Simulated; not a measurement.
# F6CrAg, r2SCAN: a self-consistent calculation at fixed positions

Program: an electronic-structure code (development build), plane waves with its own PAW datasets. The cell is a known structure type with other elements put in, at an estimated volume. It was generated, and needn't be a real material.

## Input

Lengths are in Å, energies in eV and positions fractional. Keys for the starting density, mixing and convergence are left out.

```yaml
crystal:
  lattice:
    - [5.18630963, 0.0, 0.0]
    - [-2.47278387, 4.55999216, 0.0]
    - [-0.12642092, -3.01231093, 4.84199238]
  atoms:
    - { symbol: F, position: [0.5802, 0.4397, 0.7236] }
    - { symbol: F, position: [0.4198, 0.5603, 0.2764] }
    - { symbol: Cr, position: [0.5, 0.0, 0.5] }
    - { symbol: F, position: [0.2685, 0.8775, 0.7277] }
    - { symbol: F, position: [0.7315, 0.1225, 0.2723] }
    - { symbol: F, position: [0.8632, 0.1258, 0.7329] }
    - { symbol: F, position: [0.1368, 0.8742, 0.2671] }
    - { symbol: Ag, position: [0.0, 0.0, 0.0] }
kpoints:
  mp_grid: { grid: [4, 5, 4], shift: [0.5, 0.5, 0.0] }
magnetization:
  spin_polarized: true
scf:
  occupations: { method: fermi_dirac, width: 0.092 }
hamiltonian:
  pseudopotentials: { kind: paw }
  xc: r2scan
basis:
  ecutwfc: 500
```

## Result

- Free energy: -15845.1176 eV per cell, -1980.6397 eV per atom (its zero depends on the PAW datasets)
- Energy extrapolated to zero smearing: -15845.0838 eV per cell
- Valence electrons: 75
- k-points at the start of the run: 40
- Spin: collinear
- Total spin moment of the cell: about 1.0 μB

Electrons near each atom are the smooth valence density's integral over a sphere (radii in Å: F 0.96, Cr 1.40, Ag 1.40). The spheres may overlap, only waves up to 11 Å⁻¹ are summed, and the values aren't ionic charges. The spin moments are the program's own, from other spheres that don't overlap.

| Atom | Electrons | Spin moment, μB |
|---|---|---|
| F 1 | 6.70 | -0.06 |
| F 2 | 6.70 | -0.06 |
| Cr 3 | 14.32 | 1.75 |
| F 4 | 6.70 | -0.07 |
| F 5 | 6.70 | -0.07 |
| F 6 | 6.70 | -0.09 |
| F 7 | 6.70 | -0.09 |
| Ag 8 | 17.75 | -0.62 |

Long-wave Fourier components of the smooth valence density, as its integral over the cell times exp(-iG·r), in electrons:

| h k l | d, Å | Re | Im |
|---|---|---|---|
| 0 0 1 | 4.842 | -0.90 | 0.00 |
| 0 1 -1 | 4.343 | -0.82 | 0.00 |
| 1 -1 0 | 4.274 | 1.49 | 0.00 |
| 0 1 0 | 3.872 | 30.7 | 0.00 |
| 1 0 -1 | 3.871 | 28.8 | 0.00 |
| 1 -1 1 | 3.780 | 29.4 | 0.00 |
| 0 1 -2 | 2.833 | 16.3 | 0.00 |
| 1 0 1 | 2.833 | 19.1 | 0.00 |
| 1 -1 -1 | 2.831 | 16.6 | 0.00 |
| 1 1 -1 | 2.653 | 7.64 | 0.00 |
| 1 -2 1 | 2.593 | 5.51 | 0.00 |
| 2 -1 0 | 2.592 | 4.20 | 0.00 |
| 0 1 1 | 2.457 | 6.21 | 0.00 |
| 1 0 -2 | 2.456 | 5.31 | 0.00 |

This state isn't known to be the ground state.
